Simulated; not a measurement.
# Sb5Cu2Zn, a composed functional: a self-consistent calculation at fixed positions

Program: an electronic-structure code (development build), plane waves with its own PAW datasets. The cell is a known structure type with other elements put in, then strained and with its atoms displaced. It was generated, and needn't be a real material.

## Input

Lengths are in Å, energies in eV and positions fractional. Keys for the starting density, mixing and convergence are left out.

```yaml
crystal:
  lattice:
    - [0.188654, 5.806806, 0.008426]
    - [5.906261, 0.188654, -0.058472]
    - [3.105731, 2.989333, -5.944645]
  atoms:
    - { symbol: Sb, position: [0.522967, 0.521066, 0.937202] }
    - { symbol: Sb, position: [0.591458, 0.579833, 0.27189] }
    - { symbol: Sb, position: [0.383288, 0.929252, 0.761647] }
    - { symbol: Sb, position: [0.098419, 0.149987, 0.275375] }
    - { symbol: Sb, position: [0.900501, 0.386692, 0.69234] }
    - { symbol: Cu, position: [0.744659, 0.26967, 0.517255] }
    - { symbol: Cu, position: [0.259196, 0.759769, 0.506033] }
    - { symbol: Zn, position: [0.033389, 0.007642, 0.969512] }
kpoints:
  mp_grid: { grid: [2, 2, 2], shift: [0, 0, 0] }
magnetization:
  spin_polarized: false
scf:
  occupations: { method: fermi_dirac }
hamiltonian:
  pseudopotentials: { kind: paw }
  xc: { preset: r2scan0, exx: 0.244 }
basis:
  ecutwfc: 500
```

## Result

The hybrid ran on the mesh above. Its free energy and density were then corrected to a 4×4×3 mesh, by adding the change that an r2SCAN run showed between the two meshes.

- Free energy: -49073.0557 eV per cell, -6134.1320 eV per atom (its zero depends on the PAW datasets)
- Valence electrons: 125
- k-points at the start of the run: 8
- Spin: not polarised

Electrons near each atom are the smooth valence density's integral over a sphere (radii in Å: Sb 1.40, Cu 1.40, Zn 1.40). The spheres may overlap, only waves up to 11 Å⁻¹ are summed, and the values aren't ionic charges.

| Atom | Electrons |
|---|---|
| Sb 1 | 13.39 |
| Sb 2 | 13.14 |
| Sb 3 | 13.57 |
| Sb 4 | 13.12 |
| Sb 5 | 13.45 |
| Cu 6 | 19.30 |
| Cu 7 | 18.55 |
| Zn 8 | 11.56 |

Long-wave Fourier components of the smooth valence density, as its integral over the cell times exp(-iG·r), in electrons:

| h k l | d, Å | Re | Im |
|---|---|---|---|
| 0 0 1 | 5.919 | -20.2 | 8.90 |
| 0 1 1 | 5.320 | 3.58 | 7.90 |
| 0 1 0 | 5.236 | -4.40 | -5.54 |
| 1 0 0 | 5.215 | -2.85 | -1.86 |
| 1 0 1 | 5.199 | -4.26 | -5.60 |
| 1 1 1 | 4.274 | -12.0 | 0.65 |
| 1 -1 0 | 4.007 | -12.3 | -3.82 |
| 1 1 2 | 3.484 | 49.0 | 34.7 |
| 1 1 0 | 3.446 | 47.7 | -45.4 |
| 1 -1 -1 | 3.343 | 43.0 | 33.6 |
| 0 1 2 | 3.310 | -6.22 | 6.94 |
| 1 -1 1 | 3.293 | 52.3 | -33.1 |
| 1 0 -1 | 3.268 | -1.75 | -1.21 |
| 1 0 2 | 3.256 | 8.37 | -7.72 |

This state isn't known to be the ground state.
